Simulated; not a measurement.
# PC2SnH, a composed functional: a self-consistent calculation at fixed positions

Program: an electronic-structure code (development build), plane waves with its own PAW datasets. The system is an isolated atom, molecule or cluster in a periodic box.

## Input

Lengths are in Å, energies in eV and positions fractional. Keys for the starting density, mixing and convergence are left out.

```yaml
crystal:
  lattice:
    - [10.360159, 0.0, 0.0]
    - [0.0, 10.942754, 0.0]
    - [0.0, 0.0, 13.840571]
  atoms:
    - { symbol: P, position: [0.593469446, 0.38926658, 0.692825835], spin: 1.0 }
    - { symbol: C, position: [0.551884939, 0.455841819, 0.597208132] }
    - { symbol: Sn, position: [0.512148251, 0.533044601, 0.478934158] }
    - { symbol: C, position: [0.458800292, 0.61073342, 0.363622686], spin: 1.0 }
    - { symbol: H, position: [0.406530554, 0.555180653, 0.307174165] }
kpoints:
  mp_grid: { grid: [1, 1, 1], shift: [0.0, 0.0, 0.0] }
magnetization:
  spin_polarized: true
scf:
  occupations: { method: gaussian, width: 0.1269 }
hamiltonian:
  pseudopotentials: { kind: paw }
  xc: { exchange: slater, correlation: lda }
basis:
  ecutwfc: 420
```

## Result

- Free energy: -7097.1783 eV per cell, -1419.4357 eV per atom (its zero depends on the PAW datasets)
- Energy extrapolated to zero smearing: -7097.1783 eV per cell
- Valence electrons: 28
- k-points at the start of the run: 1
- Spin: collinear, with every site's spin moment under 0.01 μB

Electrons near each atom are the smooth valence density's integral over a sphere (radii in Å: P 1.39, C 1.06, Sn 1.40, H 0.66). The spheres may overlap, only waves up to 11 Å⁻¹ are summed, and the values aren't ionic charges.

| Atom | Electrons |
|---|---|
| P 1 | 4.82 |
| C 2 | 4.05 |
| Sn 3 | 12.78 |
| C 4 | 3.73 |
| H 5 | 0.77 |

Long-wave Fourier components of the smooth valence density, as its integral over the cell times exp(-iG·r), in electrons:

| h k l | d, Å | Re | Im |
|---|---|---|---|
| 0 0 1 | 13.841 | -21.2 | 0.88 |
| 0 1 0 | 10.943 | -24.0 | 1.64 |
| 1 0 0 | 10.360 | -25.1 | 3.19 |
| 0 1 1 | 8.584 | 24.6 | -3.03 |
| 0 1 -1 | 8.584 | 13.0 | -1.98 |
| 1 0 1 | 8.294 | 15.5 | -2.06 |
| 1 0 -1 | 8.294 | 23.4 | -1.77 |
| 1 1 0 | 7.523 | 24.1 | -4.65 |
| 1 -1 0 | 7.523 | 19.3 | -0.64 |
| 0 0 2 | 6.920 | 8.76 | 1.46 |
| 1 1 1 | 6.610 | -20.2 | 5.19 |
| 1 1 -1 | 6.610 | -16.5 | 3.36 |
| 1 -1 1 | 6.610 | -8.34 | -1.66 |
| 1 -1 -1 | 6.610 | -24.1 | 0.13 |

This state isn't known to be the ground state.
